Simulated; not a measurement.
# N2Au2Ca6, a composed functional: a self-consistent calculation at fixed positions

Program: an electronic-structure code (development build), plane waves with its own PAW datasets. The cell is strained, with displaced atoms. It was generated, and needn't be a real material.

## Input

Lengths are in Å, energies in eV and positions fractional. Keys for the starting density, mixing and convergence are left out.

```yaml
crystal:
  lattice:
    - [5.094352, -0.054013, -5.166257]
    - [-0.018924, 4.89648, 0.035088]
    - [4.906775, 0.016164, 4.978681]
  atoms:
    - { symbol: "N", position: [0.00413, 0.520089, 0.483917] }
    - { symbol: "N", position: [0.500987, 0.509929, 0.010301] }
    - { symbol: Au, position: [0.006847, 0.027943, 0.989158] }
    - { symbol: Au, position: [0.487587, 0.016008, 0.516677] }
    - { symbol: Ca, position: [0.276672, 0.472684, 0.712643] }
    - { symbol: Ca, position: [0.760065, 0.50311, 0.250345] }
    - { symbol: Ca, position: [0.015357, 0.008505, 0.492952] }
    - { symbol: Ca, position: [0.502298, 0.004336, 0.987226] }
    - { symbol: Ca, position: [0.259349, 0.493959, 0.263637] }
    - { symbol: Ca, position: [0.747803, 0.490409, 0.757865] }
kpoints:
  mp_grid: { grid: [3, 4, 3], shift: [0.5, 0.5, 0.0] }
magnetization:
  spin_polarized: false
scf:
  occupations: { method: fermi_dirac }
  lower_state_search: "off"
hamiltonian:
  pseudopotentials: { kind: paw }
  xc:
    exchange: { pbe: { weight: 1.0, kappa: 0.465, mu: 0.1485 } }
    correlation: lda
basis:
  ecutwfc: 420
```

## Result

- Free energy: -37907.8700 eV per cell, -3790.7870 eV per atom (its zero depends on the PAW datasets)
- Energy extrapolated to zero smearing: -37907.7727 eV per cell
- Valence electrons: 108
- k-points at the start of the run: 18
- Spin: not polarised

Electrons near each atom are the smooth valence density's integral over a sphere (radii in Å: N 1.02, Au 1.40, Ca 1.40). The spheres may overlap, only waves up to 11 Å⁻¹ are summed, and the values aren't ionic charges.

| Atom | Electrons |
|---|---|
| N 1 | 4.73 |
| N 2 | 4.70 |
| Au 3 | 17.75 |
| Au 4 | 17.78 |
| Ca 5 | 8.48 |
| Ca 6 | 8.49 |
| Ca 7 | 8.51 |
| Ca 8 | 8.50 |
| Ca 9 | 8.49 |
| Ca 10 | 8.43 |

Long-wave Fourier components of the smooth valence density, as the integral over the cell of the density times exp(-iG·r), in electrons:

| h k l | d, Å | Re | Im |
|---|---|---|---|
| 1 0 0 | 7.254 | -1.58 | -2.83 |
| 0 0 1 | 6.989 | -2.33 | 2.29 |
| 1 0 -1 | 5.069 | 7.53 | 7.52 |
| 1 0 1 | 4.998 | 7.19 | 1.25 |
| 0 1 0 | 4.896 | 6.92 | -6.02 |
| 1 -1 0 | 4.087 | 2.51 | -1.66 |
| 1 1 0 | 4.030 | -0.28 | -3.16 |
| 0 1 1 | 4.019 | 3.55 | 2.87 |
| 0 1 -1 | 4.002 | -0.10 | -4.66 |
| 2 0 0 | 3.627 | 22.7 | 2.79 |
| 1 -1 -1 | 3.546 | 20.6 | 2.48 |
| 1 -1 1 | 3.510 | 21.6 | 3.05 |
| 1 1 -1 | 3.498 | 21.3 | -4.85 |
| 0 0 2 | 3.495 | 22.2 | -0.25 |

This state isn't known to be the ground state.
